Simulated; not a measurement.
# Ag3BO3, a composed functional: a self-consistent calculation at fixed positions

Program: an electronic-structure code (development build), plane waves with its own PAW datasets. The cell is a known structure type with other elements put in, at an estimated volume, with no exact symmetry. It was generated, and needn't be a real material.

## Input

Lengths are in Å, energies in eV and positions fractional. Keys for the starting density, mixing and convergence are left out.

```yaml
crystal:
  lattice:
    - [4.8405852, 2.77180011, 1.11080178]
    - [-4.85089901, 2.79154017, 1.10605654]
    - [0.01193873, -5.56010529, 1.10024779]
  atoms:
    - { symbol: Ag, position: [0.491864, 0.504159, 0.993484] }
    - { symbol: Ag, position: [9.4e-05, 0.500992, 0.499994] }
    - { symbol: Ag, position: [0.517142, 0.010796, 0.5171] }
    - { symbol: B, position: [0.007005, 0.009077, 0.006961] }
    - { symbol: O, position: [0.863931, 0.13274, 4.2e-05] }
    - { symbol: O, position: [0.00239, 0.855788, 0.134027] }
    - { symbol: O, position: [0.128966, 0.995494, 0.858078] }
kpoints:
  mp_grid: { grid: [6, 6, 6], shift: [0.0, 0.0, 0.5] }
magnetization:
  spin_polarized: false
scf:
  occupations: { method: fermi_dirac }
  lower_state_search: "off"
hamiltonian:
  pseudopotentials: { kind: paw }
  xc: { exchange: { rpw86: 0.14, b88: 0.86 }, correlation: pbesol }
basis:
  ecutwfc: 420
```

## Result

- Free energy: -24731.9373 eV per cell, -3533.1339 eV per atom (its zero depends on the PAW datasets)
- Energy extrapolated to zero smearing: -24731.9271 eV per cell
- Valence electrons: 78
- k-points at the start of the run: 108
- Spin: not polarised

Electrons near each atom are the smooth valence density's integral over a sphere (radii in Å: Ag 1.40, B 1.15, O 0.95). The spheres may overlap, only waves up to 11 Å⁻¹ are summed, and the values aren't ionic charges.

| Atom | Electrons |
|---|---|
| Ag 1 | 18.08 |
| Ag 2 | 18.11 |
| Ag 3 | 18.13 |
| B 4 | 6.16 |
| O 5 | 5.96 |
| O 6 | 5.88 |
| O 7 | 5.93 |

Long-wave Fourier components of the smooth valence density, as its integral over the cell times exp(-iG·r), in electrons:

| h k l | d, Å | Re | Im |
|---|---|---|---|
| 1 -1 0 | 4.846 | -7.74 | -1.12 |
| 0 1 -1 | 4.832 | -7.72 | -2.43 |
| 1 0 -1 | 4.815 | -7.45 | 2.49 |
| 1 0 0 | 3.086 | -0.81 | 0.73 |
| 0 1 0 | 3.085 | -1.18 | -0.17 |
| 0 0 1 | 3.080 | -1.07 | 2.01 |
| 1 -2 1 | 2.798 | -13.9 | -2.14 |
| 2 -1 -1 | 2.788 | -13.7 | -0.91 |
| 1 1 -2 | 2.781 | -13.8 | -1.04 |
| 1 -1 1 | 2.602 | 37.4 | -0.03 |
| 1 1 -1 | 2.599 | 37.7 | -1.02 |
| 1 -1 -1 | 2.597 | 37.6 | 0.98 |
| 2 -2 0 | 2.423 | 27.2 | -7.43 |
| 0 2 -2 | 2.416 | 27.7 | -9.60 |

This state isn't known to be the ground state.
